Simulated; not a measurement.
# Li2AgAl, PBE: a self-consistent calculation at fixed positions

Program: an electronic-structure code (development build), plane waves with its own PAW datasets. The cell is strained, with displaced atoms. It was generated, and needn't be a real material.

## Input

Lengths are in Å, energies in eV and positions fractional. Keys for the starting density, mixing and convergence are left out.

```yaml
crystal:
  lattice:
    - [0.08722, 3.179172, 3.159093]
    - [3.253648, 0.000622, 3.24569]
    - [3.246202, 3.258323, 0.008069]
  atoms:
    - { symbol: Li, position: [0.46571, 0.479133, 0.485474] }
    - { symbol: Ag, position: [0.829467, 0.719782, 0.777412] }
    - { symbol: Al, position: [0.112283, 0.977179, 0.945961] }
    - { symbol: Li, position: [0.21387, 0.169361, 0.267088] }
kpoints:
  mp_grid: { grid: [5, 5, 5], shift: [0.0, 0.0, 0.0] }
magnetization:
  spin_polarized: false
scf:
  occupations: { method: gaussian, width: 0.2833 }
  lower_state_search: "off"
hamiltonian:
  pseudopotentials: { kind: paw }
  xc: pbe
basis:
  ecutwfc: 420
```

## Result

- Free energy: -8537.7229 eV per cell, -2134.4307 eV per atom (its zero depends on the PAW datasets)
- Energy extrapolated to zero smearing: -8537.6976 eV per cell
- Valence electrons: 28
- k-points at the start of the run: 63
- Spin: not polarised

Electrons near each atom are the smooth valence density's integral over a sphere (radii in Å: Li 1.40, Ag 1.40, Al 1.40). The spheres may overlap, only waves up to 11 Å⁻¹ are summed, and the values aren't ionic charges.

| Atom | Electrons |
|---|---|
| Li 1 | 2.91 |
| Ag 2 | 18.17 |
| Al 3 | 2.00 |
| Li 4 | 2.87 |

Long-wave Fourier components of the smooth valence density, as the integral over the cell of the density times exp(-iG·r), in electrons:

| h k l | d, Å | Re | Im |
|---|---|---|---|
| 1 1 1 | 3.740 | -8.90 | -12.2 |
| 0 1 0 | 3.739 | -2.78 | 12.2 |
| 0 0 1 | 3.727 | 1.11 | 12.3 |
| 1 0 0 | 3.607 | 5.95 | 9.35 |
| 1 0 1 | 3.217 | -9.83 | 8.36 |
| 0 1 1 | 3.204 | -12.5 | -0.28 |
| 1 1 0 | 3.197 | -11.6 | 3.03 |
| 1 1 2 | 2.300 | 10.5 | -4.42 |
| 1 2 1 | 2.298 | 11.4 | -0.56 |
| 0 1 -1 | 2.296 | 12.1 | 4.44 |
| 1 -1 0 | 2.242 | 10.4 | -6.37 |
| 2 1 1 | 2.240 | 7.49 | -5.75 |
| 1 0 -1 | 2.230 | 12.0 | -2.34 |
| 1 0 2 | 1.960 | -7.55 | -4.45 |

This state isn't known to be the ground state.
